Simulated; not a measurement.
# Rb3F6Tl, PBE: a self-consistent calculation at fixed positions

Program: an electronic-structure code (development build), plane waves with its own PAW datasets. The cell matches entry 1529657 of the Crystallography Open Database, at 1.020 times its volume per atom.

## Input

Lengths are in Å, energies in eV and positions fractional. Keys for the starting density, mixing and convergence are left out.

```yaml
crystal:
  lattice:
    - [0.0, 6.572167, 0.0]
    - [6.572167, 0.0, 0.0]
    - [3.286084, 3.286084, -4.745447]
  atoms:
    - { symbol: Rb, position: [0.5, 0.5, 0.0] }
    - { symbol: F, position: [0.21, 0.21, 0.58] }
    - { symbol: F, position: [0.79, 0.79, 0.42] }
    - { symbol: Rb, position: [0.75, 0.25, 0.5] }
    - { symbol: Rb, position: [0.25, 0.75, 0.5] }
    - { symbol: F, position: [0.0, 0.29, 0.0] }
    - { symbol: F, position: [0.29, 0.0, 0.0] }
    - { symbol: F, position: [0.0, 0.71, 0.0] }
    - { symbol: F, position: [0.71, 0.0, 0.0] }
    - { symbol: Tl, position: [0.0, 0.0, 0.0] }
kpoints:
  mp_grid: { grid: [4, 4, 4], shift: [0.0, 0.0, 0.0] }
magnetization:
  spin_polarized: false
scf:
  occupations: { method: fermi_dirac, width: 0.0194 }
  lower_state_search: "off"
hamiltonian:
  pseudopotentials: { kind: paw }
  xc: pbe
basis:
  ecutwfc: 420
```

## Result

- Free energy: -26099.3327 eV per cell, -2609.9333 eV per atom (its zero depends on the PAW datasets)
- Energy extrapolated to zero smearing: -26099.3327 eV per cell
- Valence electrons: 82
- k-points at the start of the run: 13
- Spin: not polarised

Electrons near each atom are the smooth valence density's integral over a sphere (radii in Å: Rb 1.40, F 0.96, Tl 1.40). The spheres may overlap, only waves up to 11 Å⁻¹ are summed, and the values aren't ionic charges.

| Atom | Electrons |
|---|---|
| Rb 1 | 7.44 |
| F 2 | 6.75 |
| F 3 | 6.75 |
| Rb 4 | 7.47 |
| Rb 5 | 7.47 |
| F 6 | 6.80 |
| F 7 | 6.80 |
| F 8 | 6.80 |
| F 9 | 6.80 |
| Tl 10 | 12.61 |

Long-wave Fourier components of the smooth valence density, as its integral over the cell times exp(-iG·r), in electrons:

| h k l | d, Å | Re | Im |
|---|---|---|---|
| 0 1 0 | 5.403 | 16.8 | 0.00 |
| 1 0 0 | 5.403 | 16.8 | 0.00 |
| 0 1 1 | 5.403 | 16.8 | 0.00 |
| 1 0 1 | 5.403 | 16.8 | 0.00 |
| 0 0 1 | 4.745 | 17.9 | 0.00 |
| 1 1 1 | 4.647 | 9.71 | 0.00 |
| 1 -1 0 | 4.647 | 9.71 | 0.00 |
| 1 1 0 | 3.320 | 5.59 | 0.00 |
| 1 -1 1 | 3.320 | 5.59 | 0.00 |
| 1 -1 -1 | 3.320 | 5.59 | 0.00 |
| 1 1 2 | 3.320 | 5.59 | 0.00 |
| 0 2 1 | 3.286 | 34.7 | 0.00 |
| 2 0 1 | 3.286 | 34.7 | 0.00 |
| 0 1 2 | 2.851 | 3.37 | 0.00 |

This state isn't known to be the ground state.
